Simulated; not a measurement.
# Eu2I4, r2SCAN: a self-consistent calculation at fixed positions

Program: an electronic-structure code (development build), plane waves with its own PAW datasets. The cell is a known structure type with other elements put in, then strained and with its atoms displaced. It was generated, and needn't be a real material.

## Input

Lengths are in Å, energies in eV and positions fractional. Keys for the starting density, mixing and convergence are left out.

```yaml
crystal:
  lattice:
    - [-0.001103, 5.213196, 5.149117]
    - [5.088324, 0.042683, 5.105332]
    - [5.101645, 5.182731, 0.029362]
  atoms:
    - { symbol: Eu, position: [0.117859, 0.12458, 0.118418] }
    - { symbol: Eu, position: [0.873512, 0.861959, 0.888987] }
    - { symbol: I, position: [0.488669, 0.506781, 0.49717] }
    - { symbol: I, position: [0.014359, 0.488719, 0.495045] }
    - { symbol: I, position: [0.497979, 0.510147, 0.002019] }
    - { symbol: I, position: [0.502286, 0.006454, 0.503371] }
kpoints:
  mp_grid: { grid: [3, 3, 3], shift: [0.5, 0.5, 0.0] }
magnetization:
  spin_polarized: false
scf:
  occupations: { method: fermi_dirac }
  lower_state_search: standard
hamiltonian:
  pseudopotentials: { kind: paw }
  xc: r2scan
basis:
  ecutwfc: 500
```

## Result

- Free energy: -47658.8668 eV per cell, -7943.1445 eV per atom (its zero depends on the PAW datasets)
- Energy extrapolated to zero smearing: -47658.6389 eV per cell
- Valence electrons: 102
- k-points at the start of the run: 14
- Spin: not polarised

Electrons near each atom are the smooth valence density's integral over a sphere (radii in Å: Eu 1.40, I 1.40). The spheres may overlap, only waves up to 11 Å⁻¹ are summed, and the values aren't ionic charges.

| Atom | Electrons |
|---|---|
| Eu 1 | 14.62 |
| Eu 2 | 14.62 |
| I 3 | 15.07 |
| I 4 | 15.07 |
| I 5 | 15.07 |
| I 6 | 15.07 |

Long-wave Fourier components of the smooth valence density, as the integral over the cell of the density times exp(-iG·r), in electrons:

| h k l | d, Å | Re | Im |
|---|---|---|---|
| 1 0 0 | 5.950 | -9.56 | -1.78 |
| 1 1 1 | 5.948 | 10.7 | -3.44 |
| 0 0 1 | 5.904 | -8.62 | -1.07 |
| 0 1 0 | 5.883 | -10.6 | 0.76 |
| 1 0 1 | 5.176 | 2.18 | 1.56 |
| 1 1 0 | 5.112 | -0.58 | 0.64 |
| 0 1 1 | 5.096 | 0.66 | 3.01 |
| 2 1 1 | 3.663 | -22.3 | 0.52 |
| 1 1 2 | 3.636 | -22.1 | -0.05 |
| 1 -1 0 | 3.627 | 22.2 | 3.48 |
| 1 0 -1 | 3.614 | 22.3 | 2.93 |
| 0 1 -1 | 3.612 | 22.0 | 2.05 |
| 1 2 1 | 3.604 | -22.0 | -2.81 |
| 2 1 2 | 3.127 | -36.9 | -2.22 |

This state isn't known to be the ground state. Spin polarisation was switched off, and a magnetic state may lie much lower.
